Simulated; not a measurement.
# Co3TbGa2, a composed functional +U: a self-consistent calculation at fixed positions

Program: an electronic-structure code (development build), plane waves with its own PAW datasets. The cell is strained, with displaced atoms. It was generated, and needn't be a real material.

## Input

Lengths are in Å, energies in eV and positions fractional. Keys for the starting density, mixing and convergence are left out.

```yaml
crystal:
  lattice:
    - [4.381517, 7.632375, -0.216176]
    - [-4.334612, 7.605295, 0.03341]
    - [-0.115065, -0.048647, 3.831966]
  atoms:
    - { symbol: Co, position: [0.431191, 0.514434, 0.511201] }
    - { symbol: Co, position: [0.56263, 0.88685, 0.494901] }
    - { symbol: Co, position: [0.958206, 0.548384, 0.513555] }
    - { symbol: Tb, position: [0.981455, 0.061227, 0.942589] }
    - { symbol: Ga, position: [0.322332, 0.32953, 0.023577] }
    - { symbol: Ga, position: [0.672497, 0.651688, 0.013387] }
kpoints:
  mp_grid: { grid: [3, 3, 5], shift: [0.5, 0.5, 0.5] }
magnetization:
  spin_polarized: false
scf:
  occupations: { method: fermi_dirac, width: 0.0371 }
  lower_state_search: standard
hamiltonian:
  pseudopotentials: { kind: paw }
  xc:
    exchange: { pbe: { weight: 1.0, kappa: 0.716, mu: 0.1179 } }
    correlation: lda
  hubbard:
    projectors: all-electron-ortho-atomic
    sites: [{ species: Ga, l: d, u_eff: 8.75 }]
basis:
  ecutwfc: 420
```

## Result

- Free energy: -32755.7946 eV per cell, -5459.2991 eV per atom (its zero depends on the PAW datasets)
- Energy extrapolated to zero smearing: -32755.6582 eV per cell
- Valence electrons: 96
- k-points at the start of the run: 23
- Spin: not polarised

Electrons near each atom are the smooth valence density's integral over a sphere (radii in Å: Co 1.39, Tb 1.40, Ga 1.40). The spheres may overlap, only waves up to 11 Å⁻¹ are summed, and the values aren't ionic charges.

| Atom | Electrons |
|---|---|
| Co 1 | 15.85 |
| Co 2 | 16.01 |
| Co 3 | 15.88 |
| Tb 4 | 16.75 |
| Ga 5 | 11.53 |
| Ga 6 | 11.71 |

Eigenvalues of the Hubbard occupation matrices (for one spin):

- Ga 5 3d: 1.00 1.00 1.00 1.00 1.00
- Ga 6 3d: 1.00 1.00 1.00 1.00 1.00

Long-wave Fourier components of the smooth valence density, as its integral over the cell times exp(-iG·r), in electrons:

| h k l | d, Å | Re | Im |
|---|---|---|---|
| 1 1 0 | 7.617 | -12.3 | -4.45 |
| 1 0 0 | 7.574 | -8.02 | 5.45 |
| 0 1 0 | 7.541 | -16.3 | 9.70 |
| 2 1 0 | 4.396 | 25.5 | -14.9 |
| 1 2 0 | 4.377 | 24.8 | -27.1 |
| 1 -1 0 | 4.352 | 27.7 | 18.5 |
| 0 0 1 | 3.826 | -9.12 | 4.09 |
| 2 2 0 | 3.808 | 38.2 | 7.67 |
| 2 0 0 | 3.787 | 32.2 | 10.5 |
| 0 2 0 | 3.771 | 27.9 | -7.08 |
| 1 0 -1 | 3.505 | 15.6 | -7.89 |
| 0 1 1 | 3.467 | 17.8 | -16.0 |
| 1 1 -1 | 3.453 | 13.9 | -10.5 |
| 1 1 1 | 3.386 | 16.0 | 0.84 |

This state isn't known to be the ground state.
